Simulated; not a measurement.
# Mn2Al2Ba2, HSE06: a self-consistent calculation at fixed positions

Program: an electronic-structure code (development build), plane waves with its own PAW datasets. The cell is a known structure type with other elements put in, at an estimated volume. It was generated, and needn't be a real material.

## Input

Lengths are in Å, energies in eV and positions fractional. Keys for the starting density, mixing and convergence are left out.

```yaml
crystal:
  lattice:
    - [4.466238, 0.0, 0.0]
    - [0.0, 4.466238, 0.0]
    - [0.0, 0.0, 6.770105]
  atoms:
    - { symbol: Mn, position: [0.0, 0.0, 0.0], spin: 4.5 }
    - { symbol: Mn, position: [0.5, 0.5, 0.0], spin: 4.5 }
    - { symbol: Al, position: [0.5, 0.0, 0.727] }
    - { symbol: Al, position: [0.0, 0.5, 0.273] }
    - { symbol: Ba, position: [0.5, 0.0, 0.28] }
    - { symbol: Ba, position: [0.0, 0.5, 0.72] }
kpoints:
  mp_grid: { grid: [2, 2, 2], shift: [0, 0, 0] }
magnetization:
  spin_polarized: true
scf:
  occupations: { method: fermi_dirac }
hamiltonian:
  pseudopotentials: { kind: paw }
  xc: hse06
basis:
  ecutwfc: 420
```

## Result

The hybrid ran on the mesh above. Its free energy and density were then corrected to a 4×4×3 mesh, by adding the change that a PBE run showed between the two meshes.

- Free energy: -20776.9951 eV per cell, -3462.8325 eV per atom (its zero depends on the PAW datasets)
- Valence electrons: 56
- Spin: collinear
- Total spin moment of the cell: about -0.4 μB

Electrons near each atom are the smooth valence density's integral over a sphere (radii in Å: Mn 1.40, Al 1.40, Ba 1.40). The spheres may overlap, only waves up to 11 Å⁻¹ are summed, and the values aren't ionic charges. The spin moments are the program's own, from other spheres that don't overlap.

| Atom | Electrons | Spin moment, μB |
|---|---|---|
| Mn 1 | 14.14 | 4.28 |
| Mn 2 | 14.14 | -4.38 |
| Al 3 | 2.08 | -0.03 |
| Al 4 | 2.08 | -0.03 |
| Ba 5 | 7.62 | -0.02 |
| Ba 6 | 7.62 | -0.02 |

Long-wave Fourier components of the smooth valence density, as its integral over the cell times exp(-iG·r), in electrons:

| h k l | d, Å | Re | Im |
|---|---|---|---|
| 0 0 1 | 6.770 | 23.9 | 0.00 |
| 0 1 1 | 3.728 | 0.01 | -7.38 |
| 0 1 -1 | 3.728 | 0.01 | 7.38 |
| 1 0 1 | 3.728 | 0.01 | 7.38 |
| 1 0 -1 | 3.728 | 0.01 | -7.38 |
| 0 0 2 | 3.385 | 12.8 | 0.00 |
| 1 1 0 | 3.158 | 12.5 | 0.00 |
| 1 -1 0 | 3.158 | 12.5 | 0.00 |
| 1 1 1 | 2.862 | 21.2 | 0.00 |
| 1 1 -1 | 2.862 | 21.2 | 0.00 |
| 1 -1 1 | 2.862 | 21.2 | 0.00 |
| 1 -1 -1 | 2.862 | 21.2 | 0.00 |
| 0 1 2 | 2.698 | 0.00 | 1.90 |
| 0 1 -2 | 2.698 | 0.00 | -1.90 |

This state isn't known to be the ground state.
